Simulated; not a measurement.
# NaPb3, PBE with spin-orbit coupling: a self-consistent calculation at fixed positions

Program: an electronic-structure code (development build), plane waves with its own PAW datasets. The cell matches entry 1539524 of the Crystallography Open Database, at 0.972 times its volume per atom.

## Input

Lengths are in Å, energies in eV and positions fractional. Keys for the starting density, mixing and convergence are left out.

```yaml
crystal:
  lattice:
    - [4.837529, 0.0, 0.0]
    - [0.0, 4.837529, 0.0]
    - [0.0, 0.0, 4.837529]
  atoms:
    - { symbol: Na, position: [0.0, 0.0, 0.0] }
    - { symbol: Pb, position: [0.0, 0.5, 0.5] }
    - { symbol: Pb, position: [0.5, 0.0, 0.5] }
    - { symbol: Pb, position: [0.5, 0.5, 0.0] }
kpoints:
  mp_grid: { grid: [4, 4, 4], shift: [0.0, 0.0, 0.0] }
magnetization:
  noncollinear: true
  spin_orbit: true
scf:
  occupations: { method: fermi_dirac, width: 0.0186 }
hamiltonian:
  pseudopotentials: { kind: paw_fr }
  xc: pbe
basis:
  ecutwfc: 420
```

## Result

- Free energy: -37322.2261 eV per cell, -9330.5565 eV per atom (its zero depends on the PAW datasets)
- Energy extrapolated to zero smearing: -37322.2245 eV per cell
- Valence electrons: 51
- k-points at the start of the run: 10
- Spin: spinor wavefunctions, with every site's spin moment under 0.01 μB

Electrons near each atom are the smooth valence density's integral over a sphere (radii in Å: Na 1.40, Pb 1.40). The spheres may overlap, only waves up to 11 Å⁻¹ are summed, and the values aren't ionic charges.

| Atom | Electrons |
|---|---|
| Na 1 | 8.28 |
| Pb 2 | 12.04 |
| Pb 3 | 12.04 |
| Pb 4 | 12.04 |

Long-wave Fourier components of the smooth valence density, as its integral over the cell times exp(-iG·r), in electrons:

| h k l | d, Å | Re | Im |
|---|---|---|---|
| 0 0 1 | 4.838 | -3.01 | 0.00 |
| 0 1 0 | 4.838 | -3.01 | 0.00 |
| 1 0 0 | 4.838 | -3.01 | 0.00 |
| 0 1 1 | 3.421 | -1.52 | 0.00 |
| 0 1 -1 | 3.421 | -1.52 | 0.00 |
| 1 0 1 | 3.421 | -1.52 | 0.00 |
| 1 0 -1 | 3.421 | -1.52 | 0.00 |
| 1 1 0 | 3.421 | -1.52 | 0.00 |
| 1 -1 0 | 3.421 | -1.52 | 0.00 |
| 1 1 1 | 2.793 | 27.1 | 0.00 |
| 1 1 -1 | 2.793 | 27.1 | 0.00 |
| 1 -1 1 | 2.793 | 27.1 | 0.00 |
| 1 -1 -1 | 2.793 | 27.1 | 0.00 |
| 0 0 2 | 2.419 | 23.2 | 0.00 |

This state isn't known to be the ground state.
